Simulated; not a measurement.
# Pt4Ge4, BLYP: a self-consistent calculation at fixed positions

Program: an electronic-structure code (development build), plane waves with its own PAW datasets. The cell matches entry 9008939 of the Crystallography Open Database, at 0.995 times its volume per atom.

## Input

Lengths are in Å, energies in eV and positions fractional. Keys for the starting density, mixing and convergence are left out.

```yaml
crystal:
  lattice:
    - [6.07741126, 0.0, 0.0]
    - [0.0, 5.72203044, 0.0]
    - [0.0, 0.0, 3.69456292]
  atoms:
    - { symbol: Pt, position: [0.195, 0.01, 0.25] }
    - { symbol: Pt, position: [0.805, 0.99, 0.75] }
    - { symbol: Pt, position: [0.695, 0.49, 0.75] }
    - { symbol: Pt, position: [0.305, 0.51, 0.25] }
    - { symbol: Ge, position: [0.59, 0.195, 0.25] }
    - { symbol: Ge, position: [0.41, 0.805, 0.75] }
    - { symbol: Ge, position: [0.09, 0.305, 0.75] }
    - { symbol: Ge, position: [0.91, 0.695, 0.25] }
kpoints:
  mp_grid: { grid: [3, 3, 5], shift: [0.0, 0.0, 0.0] }
magnetization:
  spin_polarized: false
scf:
  occupations: { method: cold, width: 0.2309 }
  lower_state_search: "off"
hamiltonian:
  pseudopotentials: { kind: paw }
  xc: blyp
basis:
  ecutwfc: 420
```

## Result

- Free energy: -67419.2368 eV per cell, -8427.4046 eV per atom (its zero depends on the PAW datasets)
- Energy extrapolated to zero smearing: -67419.2390 eV per cell
- Valence electrons: 128
- k-points at the start of the run: 12
- Spin: not polarised

Electrons near each atom are the smooth valence density's integral over a sphere (radii in Å: Pt 1.40, Ge 1.40). The spheres may overlap, only waves up to 11 Å⁻¹ are summed, and the values aren't ionic charges.

| Atom | Electrons |
|---|---|
| Pt 1 | 17.27 |
| Pt 2 | 17.27 |
| Pt 3 | 17.27 |
| Pt 4 | 17.27 |
| Ge 5 | 13.26 |
| Ge 6 | 13.26 |
| Ge 7 | 13.26 |
| Ge 8 | 13.26 |

Long-wave Fourier components of the smooth valence density, as its integral over the cell times exp(-iG·r), in electrons:

| h k l | d, Å | Re | Im |
|---|---|---|---|
| 1 1 0 | 4.166 | 5.63 | 0.00 |
| 1 -1 0 | 4.166 | 5.63 | 0.00 |
| 1 0 1 | 3.157 | -21.5 | 0.00 |
| 1 0 -1 | 3.157 | 21.5 | 0.00 |
| 2 0 0 | 3.039 | -17.4 | 0.00 |
| 0 2 0 | 2.861 | 12.4 | 0.00 |
| 1 1 1 | 2.764 | 28.4 | 0.00 |
| 1 1 -1 | 2.764 | -28.4 | 0.00 |
| 1 -1 1 | 2.764 | -28.4 | 0.00 |
| 1 -1 -1 | 2.764 | 28.4 | 0.00 |
| 2 1 0 | 2.684 | -32.3 | 0.00 |
| 2 -1 0 | 2.684 | 32.3 | 0.00 |
| 1 2 0 | 2.588 | 7.70 | 0.00 |
| 1 -2 0 | 2.588 | -7.70 | 0.00 |

This state isn't known to be the ground state.
